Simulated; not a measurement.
# F12Sb2Ca, a composed functional: a self-consistent calculation at fixed positions

Program: an electronic-structure code (development build), plane waves with its own PAW datasets. The cell is a known structure type with other elements put in, then strained and with its atoms displaced. It was generated, and needn't be a real material.

## Input

Lengths are in Å, energies in eV and positions fractional. Keys for the starting density, mixing and convergence are left out.

```yaml
crystal:
  lattice:
    - [5.466179, 0.0155, -0.064555]
    - [2.718584, 5.218568, 0.074676]
    - [0.038428, 3.036332, 9.071744]
  atoms:
    - { symbol: F, position: [0.979486, 0.227492, 0.561952] }
    - { symbol: F, position: [0.021045, 0.778769, 0.446117] }
    - { symbol: F, position: [0.958904, 0.236133, 0.859813] }
    - { symbol: F, position: [0.044994, 0.760109, 0.128916] }
    - { symbol: Sb, position: [0.251738, 0.988508, 0.754148] }
    - { symbol: Sb, position: [0.791712, 0.000397, 0.219444] }
    - { symbol: F, position: [0.535381, 0.77487, 0.92792] }
    - { symbol: F, position: [0.462032, 0.230288, 0.071593] }
    - { symbol: Ca, position: [0.480591, 0.519218, 0.497736] }
    - { symbol: F, position: [0.440398, 0.804875, 0.642512] }
    - { symbol: F, position: [0.492312, 0.230241, 0.363323] }
    - { symbol: F, position: [0.049581, 0.750111, 0.788769] }
    - { symbol: F, position: [0.917429, 0.271802, 0.211079] }
    - { symbol: F, position: [0.413572, 0.260998, 0.687619] }
    - { symbol: F, position: [0.597134, 0.757065, 0.302467] }
kpoints:
  mp_grid: { grid: [4, 4, 2], shift: [0.0, 0.5, 0.0] }
magnetization:
  spin_polarized: false
scf:
  occupations: { method: fermi_dirac }
  lower_state_search: "off"
hamiltonian:
  pseudopotentials: { kind: paw }
  xc: { exchange: r2scan, correlation: pbesol }
basis:
  ecutwfc: 500
```

## Result

- Free energy: -24581.3229 eV per cell, -1638.7549 eV per atom (its zero depends on the PAW datasets)
- Energy extrapolated to zero smearing: -24581.3229 eV per cell
- Valence electrons: 124
- k-points at the start of the run: 16
- Spin: not polarised

Electrons near each atom are the smooth valence density's integral over a sphere (radii in Å: F 0.96, Sb 1.40, Ca 1.40). The spheres may overlap, only waves up to 11 Å⁻¹ are summed, and the values aren't ionic charges.

| Atom | Electrons |
|---|---|
| F 1 | 6.75 |
| F 2 | 6.70 |
| F 3 | 6.65 |
| F 4 | 6.71 |
| Sb 5 | 13.70 |
| Sb 6 | 13.18 |
| F 7 | 6.72 |
| F 8 | 6.71 |
| Ca 9 | 8.45 |
| F 10 | 6.89 |
| F 11 | 6.68 |
| F 12 | 6.66 |
| F 13 | 6.67 |
| F 14 | 6.74 |
| F 15 | 6.71 |

Long-wave Fourier components of the smooth valence density, as its integral over the cell times exp(-iG·r), in electrons:

| h k l | d, Å | Re | Im |
|---|---|---|---|
| 0 0 1 | 9.008 | -7.65 | 0.84 |
| 0 1 1 | 5.089 | 5.88 | 1.98 |
| 0 1 0 | 4.907 | 22.1 | 1.20 |
| 1 1 0 | 4.780 | 10.9 | 0.39 |
| 1 0 0 | 4.772 | -3.33 | -2.66 |
| 1 0 -1 | 4.547 | -22.7 | 5.74 |
| 1 1 1 | 4.529 | 20.4 | 0.72 |
| 0 0 2 | 4.504 | -21.1 | -4.15 |
| 0 1 2 | 4.071 | -31.8 | -3.19 |
| 1 1 -1 | 3.970 | -33.0 | 1.69 |
| 1 0 1 | 3.949 | 35.0 | 2.89 |
| 0 1 -1 | 3.805 | 9.18 | -1.40 |
| 1 0 -2 | 3.593 | -4.14 | 0.22 |
| 1 1 2 | 3.572 | 10.0 | -0.08 |

This state isn't known to be the ground state.
